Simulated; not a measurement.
# Rh6B2Tb2, PBE: a self-consistent calculation at fixed positions

Program: an electronic-structure code (development build), plane waves with its own PAW datasets. The cell is strained, with displaced atoms. It was generated, and needn't be a real material.

## Input

Lengths are in Å, energies in eV and positions fractional. Keys for the starting density, mixing and convergence are left out.

```yaml
crystal:
  lattice:
    - [8.333825, 0.0493, 0.063496]
    - [0.02465, 4.232091, 0.006438]
    - [0.031748, 0.006438, 4.085748]
  atoms:
    - { symbol: Rh, position: [0.998484, 0.53367, 0.462824] }
    - { symbol: Rh, position: [0.501134, 0.478308, 0.517099] }
    - { symbol: Rh, position: [0.245057, 0.024149, 0.522794] }
    - { symbol: Rh, position: [0.751621, 0.995093, 0.515324] }
    - { symbol: Rh, position: [0.244278, 0.457058, 0.017806] }
    - { symbol: Rh, position: [0.764828, 0.508942, 0.980859] }
    - { symbol: B, position: [0.249059, 0.483581, 0.531737] }
    - { symbol: B, position: [0.74686, 0.54239, 0.492515] }
    - { symbol: Tb, position: [0.007439, 0.004684, 0.031422] }
    - { symbol: Tb, position: [0.51054, 0.008508, 0.984021] }
kpoints:
  mp_grid: { grid: [2, 4, 5], shift: [0.5, 0.5, 0.0] }
magnetization:
  spin_polarized: false
scf:
  occupations: { method: fermi_dirac }
  lower_state_search: "off"
hamiltonian:
  pseudopotentials: { kind: paw }
  xc: pbe
basis:
  ecutwfc: 420
```

## Result

- Free energy: -58611.8352 eV per cell, -5861.1835 eV per atom (its zero depends on the PAW datasets)
- Energy extrapolated to zero smearing: -58610.9056 eV per cell
- Valence electrons: 146
- k-points at the start of the run: 20
- Spin: not polarised

Electrons near each atom are the smooth valence density's integral over a sphere (radii in Å: Rh 1.40, B 1.15, Tb 1.40). The spheres may overlap, only waves up to 11 Å⁻¹ are summed, and the values aren't ionic charges.

| Atom | Electrons |
|---|---|
| Rh 1 | 16.55 |
| Rh 2 | 16.49 |
| Rh 3 | 16.54 |
| Rh 4 | 16.55 |
| Rh 5 | 16.60 |
| Rh 6 | 16.56 |
| B 7 | 3.55 |
| B 8 | 3.61 |
| Tb 9 | 17.11 |
| Tb 10 | 17.02 |

Long-wave Fourier components of the smooth valence density, as its integral over the cell times exp(-iG·r), in electrons:

| h k l | d, Å | Re | Im |
|---|---|---|---|
| 1 0 0 | 8.333 | 2.70 | 0.55 |
| 0 1 0 | 4.232 | -1.03 | -4.31 |
| 2 0 0 | 4.166 | -1.71 | -2.33 |
| 0 0 1 | 4.085 | -1.63 | 0.57 |
| 1 1 0 | 3.791 | -7.94 | 4.45 |
| 1 -1 0 | 3.755 | 6.19 | -4.69 |
| 1 0 1 | 3.691 | -0.83 | -8.15 |
| 1 0 -1 | 3.646 | 3.25 | 7.87 |
| 2 1 0 | 2.986 | 3.53 | -1.13 |
| 2 -1 0 | 2.952 | 4.65 | -7.33 |
| 0 1 1 | 2.944 | 4.71 | -0.53 |
| 2 0 1 | 2.940 | 4.24 | -6.13 |
| 0 1 -1 | 2.935 | 3.62 | -5.15 |
| 2 0 -1 | 2.895 | 4.64 | 4.24 |

This state isn't known to be the ground state.
